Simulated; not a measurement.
# Se4GeHgCu2, LDA with spin-orbit coupling: a self-consistent calculation at fixed positions

Program: an electronic-structure code (development build), plane waves with its own PAW datasets. The cell is a known structure type with other elements put in, at an estimated volume. It was generated, and needn't be a real material.

## Input

Lengths are in Å, energies in eV and positions fractional. Keys for the starting density, mixing and convergence are left out.

```yaml
crystal:
  lattice:
    - [0.0, 5.814284, 0.0]
    - [5.814284, 0.0, 0.0]
    - [2.907142, 2.907142, -5.585254]
  atoms:
    - { symbol: Se, position: [0.4, 0.4, 0.7358] }
    - { symbol: Se, position: [0.6, 0.1358, 0.2642] }
    - { symbol: Se, position: [0.8642, 0.8642, 0.7358] }
    - { symbol: Se, position: [0.1358, 0.6, 0.2642] }
    - { symbol: Ge, position: [0.5, 0.5, 0.0] }
    - { symbol: Hg, position: [0.0, 0.0, 0.0] }
    - { symbol: Cu, position: [0.75, 0.25, 0.5] }
    - { symbol: Cu, position: [0.25, 0.75, 0.5] }
kpoints:
  mp_grid: { grid: [4, 4, 3], shift: [0.0, 0.0, 0.0] }
magnetization:
  noncollinear: true
  spin_orbit: true
scf:
  occupations: { method: fermi_dirac }
hamiltonian:
  pseudopotentials: { kind: paw_fr }
  xc: lda
basis:
  ecutwfc: 420
```

## Result

- Free energy: -52424.6659 eV per cell, -6553.0832 eV per atom (its zero depends on the PAW datasets)
- Energy extrapolated to zero smearing: -52424.6528 eV per cell
- Valence electrons: 136
- k-points at the start of the run: 17
- Spin: spinor wavefunctions, with every site's spin moment under 0.01 μB

Electrons near each atom are the smooth valence density's integral over a sphere (radii in Å: Se 1.40, Ge 1.40, Hg 1.40, Cu 1.40). The spheres may overlap, only waves up to 11 Å⁻¹ are summed, and the values aren't ionic charges.

| Atom | Electrons |
|---|---|
| Se 1 | 15.06 |
| Se 2 | 15.06 |
| Se 3 | 15.06 |
| Se 4 | 15.06 |
| Ge 5 | 13.02 |
| Hg 6 | 18.59 |
| Cu 7 | 18.53 |
| Cu 8 | 18.53 |

Long-wave Fourier components of the smooth valence density, as its integral over the cell times exp(-iG·r), in electrons:

| h k l | d, Å | Re | Im |
|---|---|---|---|
| 0 0 1 | 5.585 | -10.5 | 0.00 |
| 0 1 0 | 5.157 | 0.64 | 0.00 |
| 0 1 1 | 5.157 | 0.64 | 0.00 |
| 1 0 0 | 5.157 | 0.64 | 0.00 |
| 1 0 1 | 5.157 | 0.64 | 0.00 |
| 1 1 1 | 4.111 | -5.69 | 0.00 |
| 1 -1 0 | 4.111 | -5.69 | 0.00 |
| 1 1 0 | 3.311 | 53.8 | 45.3 |
| 1 1 2 | 3.311 | 53.8 | -45.3 |
| 1 -1 1 | 3.311 | 53.8 | 45.3 |
| 1 -1 -1 | 3.311 | 53.8 | -45.3 |
| 0 1 2 | 3.136 | 7.14 | 0.00 |
| 0 1 -1 | 3.136 | 7.14 | 0.00 |
| 1 0 2 | 3.136 | 7.14 | 0.00 |

This state isn't known to be the ground state.
